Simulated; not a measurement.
# Al, r2SCAN: a self-consistent calculation at fixed positions

Program: an electronic-structure code (development build), plane waves with its own PAW datasets. The system is an isolated atom, molecule or cluster in a periodic box.

## Input

Lengths are in Å, energies in eV and positions fractional. Keys for the starting density, mixing and convergence are left out.

```yaml
crystal:
  lattice:
    - [11.97417, 0.0, 0.0]
    - [0.0, 9.555606, 0.0]
    - [0.0, 0.0, 8.773858]
  atoms:
    - { symbol: Al, position: [0.742398, 0.788262, 0.850495] }
kpoints:
  mp_grid: { grid: [1, 1, 1], shift: [0.0, 0.0, 0.0] }
magnetization:
  spin_polarized: false
scf:
  occupations: { method: gaussian, width: 0.0256 }
  lower_state_search: "off"
hamiltonian:
  pseudopotentials: { kind: paw }
  xc: r2scan
basis:
  ecutwfc: 500
```

## Result

- Free energy: -536.3212 eV per cell, -536.3212 eV per atom (its zero depends on the PAW datasets)
- Energy extrapolated to zero smearing: -536.3109 eV per cell
- Valence electrons: 3
- k-points at the start of the run: 1
- Spin: not polarised

Electrons near each atom are the smooth valence density's integral over a sphere (radii in Å: Al 1.40). The spheres may overlap, only waves up to 11 Å⁻¹ are summed, and the values aren't ionic charges.

| Atom | Electrons |
|---|---|
| Al 1 | 1.51 |

Long-wave Fourier components of the smooth valence density, as its integral over the cell times exp(-iG·r), in electrons:

| h k l | d, Å | Re | Im |
|---|---|---|---|
| 1 0 0 | 11.974 | -0.12 | 2.56 |
| 0 1 0 | 9.556 | 0.59 | 2.43 |
| 0 0 1 | 8.774 | 1.47 | 2.01 |
| 1 1 0 | 7.469 | -2.11 | 0.41 |
| 1 -1 0 | 7.469 | 2.06 | 0.61 |
| 1 0 1 | 7.077 | -1.78 | 1.18 |
| 1 0 -1 | 7.077 | 1.66 | 1.34 |
| 0 1 1 | 6.463 | -1.34 | 1.59 |
| 0 1 -1 | 6.463 | 1.93 | 0.79 |
| 2 0 0 | 5.987 | -1.61 | -0.15 |
| 1 1 1 | 5.687 | -1.32 | -1.22 |
| 1 1 -1 | 5.687 | -0.76 | 1.63 |
| 1 -1 1 | 5.687 | 0.60 | 1.69 |
| 1 -1 -1 | 5.687 | 1.43 | -1.09 |

This state isn't known to be the ground state.
